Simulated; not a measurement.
# Cs2Cr2Cl6, PBE: a self-consistent calculation at fixed positions

Program: an electronic-structure code (development build), plane waves with its own PAW datasets. The cell is strained, with displaced atoms. It was generated, and needn't be a real material.

## Input

Lengths are in Å, energies in eV and positions fractional. Keys for the starting density, mixing and convergence are left out.

```yaml
crystal:
  lattice:
    - [3.656949, 6.401082, 0.053331]
    - [-3.697603, 6.424554, 0.063036]
    - [-0.008325, 0.057629, 6.37458]
  atoms:
    - { symbol: Cs, position: [0.345334, 0.316345, 0.706145], spin: 0.0 }
    - { symbol: Cs, position: [0.694655, 0.637558, 0.265034], spin: 0.0 }
    - { symbol: Cr, position: [0.982578, 0.004984, 0.97153], spin: 3.0 }
    - { symbol: Cr, position: [0.030731, 0.033619, 0.494344], spin: -3.0 }
    - { symbol: Cl, position: [0.115992, 0.717137, 0.24894], spin: 0.0 }
    - { symbol: Cl, position: [0.323672, 0.835343, 0.779254], spin: 0.0 }
    - { symbol: Cl, position: [0.201172, 0.181953, 0.288933], spin: 0.0 }
    - { symbol: Cl, position: [0.893962, 0.255285, 0.770791], spin: 0.0 }
    - { symbol: Cl, position: [0.659928, 0.168096, 0.227123], spin: 0.0 }
    - { symbol: Cl, position: [0.871249, 0.831598, 0.806187], spin: 0.0 }
kpoints:
  mp_grid: { grid: [3, 3, 3], shift: [0.5, 0.0, 0.0] }
magnetization:
  spin_polarized: true
  magnetic_field: -2.56
scf:
  occupations: { method: cold, width: 0.0924 }
hamiltonian:
  pseudopotentials: { kind: paw }
  xc: pbe
basis:
  ecutwfc: 420
```

## Result

- Free energy: -24586.2416 eV per cell, -2458.6242 eV per atom (its zero depends on the PAW datasets)
- Energy extrapolated to zero smearing: -24586.2393 eV per cell
- Valence electrons: 88
- k-points at the start of the run: 14
- Spin: collinear
- Total spin moment of the cell: about -0.7 μB

Electrons near each atom are the smooth valence density's integral over a sphere (radii in Å: Cs 1.40, Cr 1.40, Cl 1.28). The spheres may overlap, only waves up to 11 Å⁻¹ are summed, and the values aren't ionic charges. The spin moments are the program's own, from other spheres that don't overlap.

| Atom | Electrons | Spin moment, μB |
|---|---|---|
| Cs 1 | 6.68 | 0.00 |
| Cs 2 | 6.68 | 0.00 |
| Cr 3 | 13.58 | 2.67 |
| Cr 4 | 13.02 | -3.40 |
| Cl 5 | 6.21 | 0.00 |
| Cl 6 | 6.23 | -0.02 |
| Cl 7 | 6.23 | -0.02 |
| Cl 8 | 6.46 | 0.02 |
| Cl 9 | 6.18 | -0.01 |
| Cl 10 | 6.32 | 0.04 |

Long-wave Fourier components of the smooth valence density, as its integral over the cell times exp(-iG·r), in electrons:

| h k l | d, Å | Re | Im |
|---|---|---|---|
| 1 1 0 | 6.412 | 23.5 | -1.60 |
| 0 1 0 | 6.397 | 27.8 | -4.47 |
| 0 0 1 | 6.374 | 0.78 | 1.12 |
| 1 0 0 | 6.362 | 27.8 | -2.36 |
| 1 1 1 | 4.562 | 3.64 | 11.3 |
| 0 1 1 | 4.541 | 3.10 | 9.63 |
| 1 0 1 | 4.518 | 4.29 | 9.88 |
| 0 1 -1 | 4.490 | 1.15 | 0.95 |
| 1 0 -1 | 4.488 | -1.36 | 3.82 |
| 1 1 -1 | 4.480 | 3.11 | 1.82 |
| 1 2 0 | 3.706 | 19.8 | -2.33 |
| 2 1 0 | 3.686 | 18.9 | -1.14 |
| 1 -1 0 | 3.677 | 22.2 | -1.98 |
| 1 2 1 | 3.228 | 4.70 | 7.45 |

This state isn't known to be the ground state.
